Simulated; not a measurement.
# Cr3Si6, PBE: a self-consistent calculation at fixed positions

Program: an electronic-structure code (development build), plane waves with its own PAW datasets. The cell is disordered. It was generated, and needn't be a real material.

## Input

Lengths are in Å, energies in eV and positions fractional. Keys for the starting density, mixing and convergence are left out.

```yaml
crystal:
  lattice:
    - [5.33317, 0.032822, -0.911447]
    - [-0.226111, 4.629396, -1.062776]
    - [-0.020559, 0.523846, 4.792708]
  atoms:
    - { symbol: Cr, position: [0.493022, 0.642555, 0.328944] }
    - { symbol: Cr, position: [0.151464, 0.084693, 0.933505] }
    - { symbol: Cr, position: [0.308426, 0.562126, 0.784211] }
    - { symbol: Si, position: [0.855417, 0.452173, 0.666461] }
    - { symbol: Si, position: [0.572831, 0.107192, 0.704903] }
    - { symbol: Si, position: [0.785849, 0.807667, 0.999765] }
    - { symbol: Si, position: [0.902781, 0.408402, 0.203499] }
    - { symbol: Si, position: [0.897087, 0.897384, 0.480085] }
    - { symbol: Si, position: [0.565243, 0.132503, 0.234494] }
kpoints:
  mp_grid: { grid: [4, 4, 4], shift: [0.5, 0.5, 0.0] }
magnetization:
  spin_polarized: false
scf:
  occupations: { method: fermi_dirac }
  lower_state_search: "off"
hamiltonian:
  pseudopotentials: { kind: paw }
  xc: pbe
basis:
  ecutwfc: 420
```

## Result

- Free energy: -13941.3154 eV per cell, -1549.0350 eV per atom (its zero depends on the PAW datasets)
- Energy extrapolated to zero smearing: -13941.1633 eV per cell
- Valence electrons: 66
- k-points at the start of the run: 32
- Spin: not polarised

Electrons near each atom are the smooth valence density's integral over a sphere (radii in Å: Cr 1.40, Si 1.40). The spheres may overlap, only waves up to 11 Å⁻¹ are summed, and the values aren't ionic charges.

| Atom | Electrons |
|---|---|
| Cr 1 | 13.64 |
| Cr 2 | 13.60 |
| Cr 3 | 13.33 |
| Si 4 | 4.15 |
| Si 5 | 3.97 |
| Si 6 | 4.28 |
| Si 7 | 3.92 |
| Si 8 | 3.99 |
| Si 9 | 4.24 |

Long-wave Fourier components of the smooth valence density, as the integral over the cell of the density times exp(-iG·r), in electrons:

| h k l | d, Å | Re | Im |
|---|---|---|---|
| 1 0 0 | 5.329 | -7.72 | -11.6 |
| 0 1 0 | 4.722 | -6.06 | 6.03 |
| 0 0 1 | 4.717 | 6.73 | 5.28 |
| 1 0 -1 | 3.880 | -3.72 | -17.7 |
| 1 -1 0 | 3.576 | 12.7 | 12.8 |
| 0 1 -1 | 3.554 | 3.76 | -6.99 |
| 1 1 0 | 3.493 | 11.5 | -8.22 |
| 1 0 1 | 3.264 | 20.5 | -1.81 |
| 0 1 1 | 3.155 | 12.9 | -6.86 |
| 1 1 -1 | 3.123 | 7.21 | -5.34 |
| 1 -1 -1 | 2.886 | 5.99 | -3.06 |
| 1 -1 1 | 2.815 | 4.55 | -5.94 |
| 2 0 0 | 2.665 | -0.17 | -0.44 |
| 1 1 1 | 2.571 | -9.32 | -2.42 |

This state isn't known to be the ground state. Spin polarisation was switched off, and a magnetic state may lie much lower.
